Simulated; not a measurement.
# Pb4Mg4Ba2, r2SCANh: a self-consistent calculation at fixed positions

Program: an electronic-structure code (development build), plane waves with its own PAW datasets. The cell is strained, with displaced atoms. It was generated, and needn't be a real material.

## Input

Lengths are in Å, energies in eV and positions fractional. Keys for the starting density, mixing and convergence are left out.

```yaml
crystal:
  lattice:
    - [5.01502, 0.005918, 0.016896]
    - [0.005918, 4.946416, -0.039798]
    - [0.040922, -0.096391, 12.087681]
  atoms:
    - { symbol: Pb, position: [0.998098, 0.492632, 0.87566] }
    - { symbol: Pb, position: [0.477944, 0.992203, 0.123302] }
    - { symbol: Mg, position: [0.963207, 0.944881, 0.992679] }
    - { symbol: Mg, position: [0.498949, 0.492468, 0.007831] }
    - { symbol: Mg, position: [0.985081, 0.514908, 0.632223] }
    - { symbol: Mg, position: [0.511168, 0.997885, 0.377708] }
    - { symbol: Ba, position: [0.008083, 0.509241, 0.256476] }
    - { symbol: Ba, position: [0.49547, 0.018102, 0.735465] }
    - { symbol: Pb, position: [0.009423, 0.985054, 0.484258] }
    - { symbol: Pb, position: [0.481358, 0.485215, 0.479388] }
kpoints:
  mp_grid: { grid: [2, 2, 1], shift: [0, 0, 0] }
magnetization:
  spin_polarized: false
scf:
  occupations: { method: fermi_dirac, width: 0.0296 }
hamiltonian:
  pseudopotentials: { kind: paw }
  xc: r2scanh
basis:
  ecutwfc: 500
```

## Result

The hybrid ran on the mesh above. Its free energy and density were then corrected to a 4×4×2 mesh, by adding the change that an r2SCAN run showed between the two meshes.

- Free energy: -67318.1118 eV per cell, -6731.8112 eV per atom (its zero depends on the PAW datasets)
- Valence electrons: 116
- k-points at the start of the run: 4
- Spin: not polarised

Electrons near each atom are the smooth valence density's integral over a sphere (radii in Å: Pb 1.40, Mg 1.40, Ba 1.40). The spheres may overlap, only waves up to 11 Å⁻¹ are summed, and the values aren't ionic charges.

| Atom | Electrons |
|---|---|
| Pb 1 | 12.23 |
| Pb 2 | 12.22 |
| Mg 3 | 8.93 |
| Mg 4 | 8.90 |
| Mg 5 | 8.85 |
| Mg 6 | 9.04 |
| Ba 7 | 7.34 |
| Ba 8 | 7.32 |
| Pb 9 | 12.17 |
| Pb 10 | 12.18 |

Long-wave Fourier components of the smooth valence density, as its integral over the cell times exp(-iG·r), in electrons:

| h k l | d, Å | Re | Im |
|---|---|---|---|
| 0 0 1 | 12.086 | -2.85 | -2.64 |
| 0 0 2 | 6.043 | 26.1 | 4.59 |
| 1 0 0 | 5.015 | -0.11 | -0.55 |
| 0 1 0 | 4.946 | -0.47 | 3.08 |
| 1 0 1 | 4.643 | -1.33 | 17.8 |
| 1 0 -1 | 4.621 | 2.15 | -14.2 |
| 0 1 -1 | 4.603 | -2.24 | 15.8 |
| 0 1 1 | 4.552 | -0.12 | -12.0 |
| 0 0 3 | 4.029 | -2.26 | -7.61 |
| 1 0 2 | 3.872 | -2.25 | 6.04 |
| 0 1 -2 | 3.858 | -0.27 | 6.28 |
| 1 0 -2 | 3.846 | -0.20 | -5.04 |
| 0 1 2 | 3.798 | 2.03 | -1.08 |
| 1 1 0 | 3.526 | -9.87 | 5.81 |

This state isn't known to be the ground state.
